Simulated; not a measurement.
# TbIrO6Ba2, PBE: a self-consistent calculation at fixed positions

Program: an electronic-structure code (development build), plane waves with its own PAW datasets. The cell is strained, with displaced atoms. It was generated, and needn't be a real material.

## Input

Lengths are in Å, energies in eV and positions fractional. Keys for the starting density, mixing and convergence are left out.

```yaml
crystal:
  lattice:
    - [0.004143, 4.191428, 4.196634]
    - [4.224621, -0.044701, 4.245479]
    - [4.173906, 4.189558, 0.006014]
  atoms:
    - { symbol: Tb, position: [0.502698, 0.495419, 0.496157] }
    - { symbol: Ir, position: [0.990093, 0.010657, 0.990289] }
    - { symbol: O, position: [0.767889, 0.21769, 0.241743] }
    - { symbol: O, position: [0.232253, 0.757293, 0.246596] }
    - { symbol: O, position: [0.230272, 0.775328, 0.756914] }
    - { symbol: O, position: [0.753821, 0.240031, 0.754371] }
    - { symbol: O, position: [0.230008, 0.243803, 0.774393] }
    - { symbol: O, position: [0.767942, 0.751686, 0.240986] }
    - { symbol: Ba, position: [0.259852, 0.247961, 0.241608] }
    - { symbol: Ba, position: [0.755249, 0.757314, 0.741076] }
kpoints:
  mp_grid: { grid: [4, 4, 4], shift: [0.0, 0.5, 0.5] }
magnetization:
  spin_polarized: false
scf:
  occupations: { method: fermi_dirac }
  lower_state_search: "off"
hamiltonian:
  pseudopotentials: { kind: paw }
  xc: pbe
basis:
  ecutwfc: 420
```

## Result

- Free energy: -37185.8100 eV per cell, -3718.5810 eV per atom (its zero depends on the PAW datasets)
- Energy extrapolated to zero smearing: -37185.3970 eV per cell
- Valence electrons: 92
- k-points at the start of the run: 32
- Spin: not polarised

Electrons near each atom are the smooth valence density's integral over a sphere (radii in Å: Tb 1.40, Ir 1.40, O 0.95, Ba 1.40). The spheres may overlap, only waves up to 11 Å⁻¹ are summed, and the values aren't ionic charges.

| Atom | Electrons |
|---|---|
| Tb 1 | 17.21 |
| Ir 2 | 16.46 |
| O 3 | 5.70 |
| O 4 | 5.63 |
| O 5 | 5.66 |
| O 6 | 5.68 |
| O 7 | 5.66 |
| O 8 | 5.65 |
| Ba 9 | 7.36 |
| Ba 10 | 7.36 |

Long-wave Fourier components of the smooth valence density, as the integral over the cell of the density times exp(-iG·r), in electrons:

| h k l | d, Å | Re | Im |
|---|---|---|---|
| 0 1 0 | 4.916 | 1.35 | -1.24 |
| 1 1 1 | 4.847 | 0.02 | 0.24 |
| 1 0 0 | 4.841 | 1.28 | 1.11 |
| 0 0 1 | 4.838 | 0.04 | 0.37 |
| 1 1 0 | 4.218 | 26.3 | 1.45 |
| 1 0 1 | 4.213 | 26.1 | 0.80 |
| 0 1 1 | 4.197 | 26.5 | -0.30 |
| 0 1 -1 | 2.996 | 19.0 | -2.18 |
| 1 2 1 | 2.994 | 19.5 | 0.65 |
| 1 -1 0 | 2.990 | 19.4 | 0.26 |
| 2 1 1 | 2.966 | 18.9 | 0.68 |
| 1 1 2 | 2.957 | 18.8 | 0.71 |
| 1 0 -1 | 2.956 | 19.1 | -1.22 |
| 1 2 0 | 2.561 | -1.22 | -0.93 |

This state isn't known to be the ground state. Spin polarisation was switched off, and a magnetic state may lie much lower.
